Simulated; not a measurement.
# U2Si6, r2SCAN +U: a self-consistent calculation at fixed positions

Program: an electronic-structure code (development build), plane waves with its own PAW datasets. The cell is a known structure type with other elements put in, at an estimated volume. It was generated, and needn't be a real material.

## Input

Lengths are in Å, energies in eV and positions fractional. Keys for the starting density, mixing and convergence are left out.

```yaml
crystal:
  lattice:
    - [4.16816634, 0.0, 0.0]
    - [0.0, 8.33633267, 0.0]
    - [0.0, 0.0, 4.16816634]
  atoms:
    - { symbol: U, position: [0.0, 0.0, 0.0], spin: 2.0 }
    - { symbol: U, position: [0.0, 0.5, 0.0], spin: 2.0 }
    - { symbol: Si, position: [0.0, 0.25, 0.5] }
    - { symbol: Si, position: [0.0, 0.75, 0.5] }
    - { symbol: Si, position: [0.5, 0.0, 0.5] }
    - { symbol: Si, position: [0.5, 0.5, 0.5] }
    - { symbol: Si, position: [0.5, 0.25, 0.0] }
    - { symbol: Si, position: [0.5, 0.75, 0.0] }
kpoints:
  mp_grid: { grid: [4, 2, 4], shift: [0.0, 0.0, 0.0] }
magnetization:
  spin_polarized: true
scf:
  occupations: { method: methfessel_paxton, width: 0.0193 }
  lower_state_search: full
hamiltonian:
  pseudopotentials: { kind: paw }
  xc: r2scan
  hubbard:
    projectors: all-electron-ortho-atomic
    sites: [{ species: U, l: f, u_eff: 6.45 }]
basis:
  ecutwfc: 500
```

## Result

- Free energy: -32029.2940 eV per cell, -4003.6617 eV per atom (its zero depends on the PAW datasets)
- Energy extrapolated to zero smearing: -32029.2940 eV per cell
- Valence electrons: 52
- k-points at the start of the run: 20 (the crystal's symmetry wasn't imposed)
- Spin: collinear
- Total spin moment of the cell: about 0.1 μB

Electrons near each atom are the smooth valence density's integral over a sphere (radii in Å: U 1.40, Si 1.40). The spheres may overlap, only waves up to 11 Å⁻¹ are summed, and the values aren't ionic charges. The spin moments are the program's own, from other spheres that don't overlap.

| Atom | Electrons | Spin moment, μB |
|---|---|---|
| U 1 | 11.13 | -2.57 |
| U 2 | 11.13 | 2.60 |
| Si 3 | 3.27 | 0.03 |
| Si 4 | 3.27 | 0.03 |
| Si 5 | 3.27 | 0.04 |
| Si 6 | 3.27 | -0.03 |
| Si 7 | 3.27 | 0.01 |
| Si 8 | 3.27 | 0.01 |

Long-wave Fourier components of the smooth valence density, as the integral over the cell of the density times exp(-iG·r), in electrons:

| h k l | d, Å | Re | Im |
|---|---|---|---|
| 0 0 1 | 4.168 | 12.8 | 0.00 |
| 1 0 0 | 4.168 | 12.8 | 0.00 |
| 0 2 0 | 4.168 | 12.8 | 0.00 |
| 1 0 1 | 2.947 | 8.66 | 0.00 |
| 1 0 -1 | 2.947 | 8.67 | 0.00 |
| 0 2 1 | 2.947 | 8.66 | 0.00 |
| 0 2 -1 | 2.947 | 8.66 | 0.00 |
| 1 2 0 | 2.947 | 8.67 | 0.00 |
| 1 -2 0 | 2.947 | 8.67 | 0.00 |
| 1 2 1 | 2.406 | 9.45 | 0.00 |
| 1 2 -1 | 2.406 | 9.45 | 0.00 |
| 1 -2 1 | 2.406 | 9.45 | 0.00 |
| 1 -2 -1 | 2.406 | 9.45 | 0.00 |
| 0 0 2 | 2.084 | 5.07 | 0.00 |

This state isn't known to be the ground state. An open f shell has many self-consistent states, and a run often ends in a higher one.
